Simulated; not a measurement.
# Zr4O4TeI3, r2SCAN: a self-consistent calculation at fixed positions

Program: an electronic-structure code (development build), plane waves with its own PAW datasets. The cell is a crystal's, with a point defect. It was generated, and needn't be a real material.

## Input

Lengths are in Å, energies in eV and positions fractional. Keys for the starting density, mixing and convergence are left out.

```yaml
crystal:
  lattice:
    - [7.340763, 0.078163, -0.045209]
    - [0.039081, 3.639238, 0.098661]
    - [-0.052002, 0.226973, 8.495583]
  atoms:
    - { symbol: Zr, position: [0.97994, 0.50391, 0.127925] }
    - { symbol: Zr, position: [0.512821, 0.460657, 0.114148] }
    - { symbol: Zr, position: [0.228058, 0.986214, 0.878672] }
    - { symbol: Zr, position: [0.763458, 0.992813, 0.881739] }
    - { symbol: O, position: [0.99709, 0.982924, 0.019932] }
    - { symbol: O, position: [0.520537, 0.969529, 0.014567] }
    - { symbol: O, position: [0.245545, 0.450991, 0.008763] }
    - { symbol: O, position: [0.739521, 0.421295, 0.000613] }
    - { symbol: Te, position: [0.014671, 0.513153, 0.681188] }
    - { symbol: I, position: [0.515422, 0.470889, 0.67151] }
    - { symbol: I, position: [0.242163, 0.955018, 0.319772] }
    - { symbol: I, position: [0.746804, 0.007124, 0.325214] }
kpoints:
  mp_grid: { grid: [3, 5, 2], shift: [0.5, 0.0, 0.0] }
magnetization:
  spin_polarized: false
scf:
  occupations: { method: fermi_dirac, width: 0.0222 }
  lower_state_search: "off"
hamiltonian:
  pseudopotentials: { kind: paw }
  xc: r2scan
basis:
  ecutwfc: 500
```

## Result

- Free energy: -48647.0512 eV per cell, -4053.9209 eV per atom (its zero depends on the PAW datasets)
- Energy extrapolated to zero smearing: -48647.0448 eV per cell
- Valence electrons: 139
- k-points at the start of the run: 16
- Spin: not polarised

Electrons near each atom are the smooth valence density's integral over a sphere (radii in Å: Zr 1.40, O 0.95, Te 1.40, I 1.40). The spheres may overlap, only waves up to 11 Å⁻¹ are summed, and the values aren't ionic charges.

| Atom | Electrons |
|---|---|
| Zr 1 | 10.50 |
| Zr 2 | 10.64 |
| Zr 3 | 10.21 |
| Zr 4 | 10.52 |
| O 5 | 5.98 |
| O 6 | 5.92 |
| O 7 | 5.85 |
| O 8 | 6.02 |
| Te 9 | 14.28 |
| I 10 | 15.18 |
| I 11 | 15.21 |
| I 12 | 15.24 |

Long-wave Fourier components of the smooth valence density, as its integral over the cell times exp(-iG·r), in electrons:

| h k l | d, Å | Re | Im |
|---|---|---|---|
| 0 0 1 | 8.486 | 26.7 | -2.61 |
| 1 0 0 | 7.339 | 1.71 | 3.16 |
| 1 0 -1 | 5.588 | 0.81 | 1.84 |
| 1 0 1 | 5.515 | 2.60 | 1.76 |
| 0 0 2 | 4.243 | -8.14 | -2.44 |
| 1 0 -2 | 3.694 | -3.10 | -1.23 |
| 2 0 0 | 3.670 | -1.11 | -8.10 |
| 1 0 2 | 3.652 | -1.53 | 4.65 |
| 0 1 0 | 3.635 | 1.35 | -1.55 |
| 0 1 1 | 3.408 | 2.66 | -24.7 |
| 2 0 -1 | 3.384 | -3.03 | -20.0 |
| 2 0 1 | 3.352 | 3.26 | 20.6 |
| 1 1 0 | 3.286 | 7.21 | 4.67 |
| 0 1 -1 | 3.278 | -1.11 | 17.8 |

This state isn't known to be the ground state.
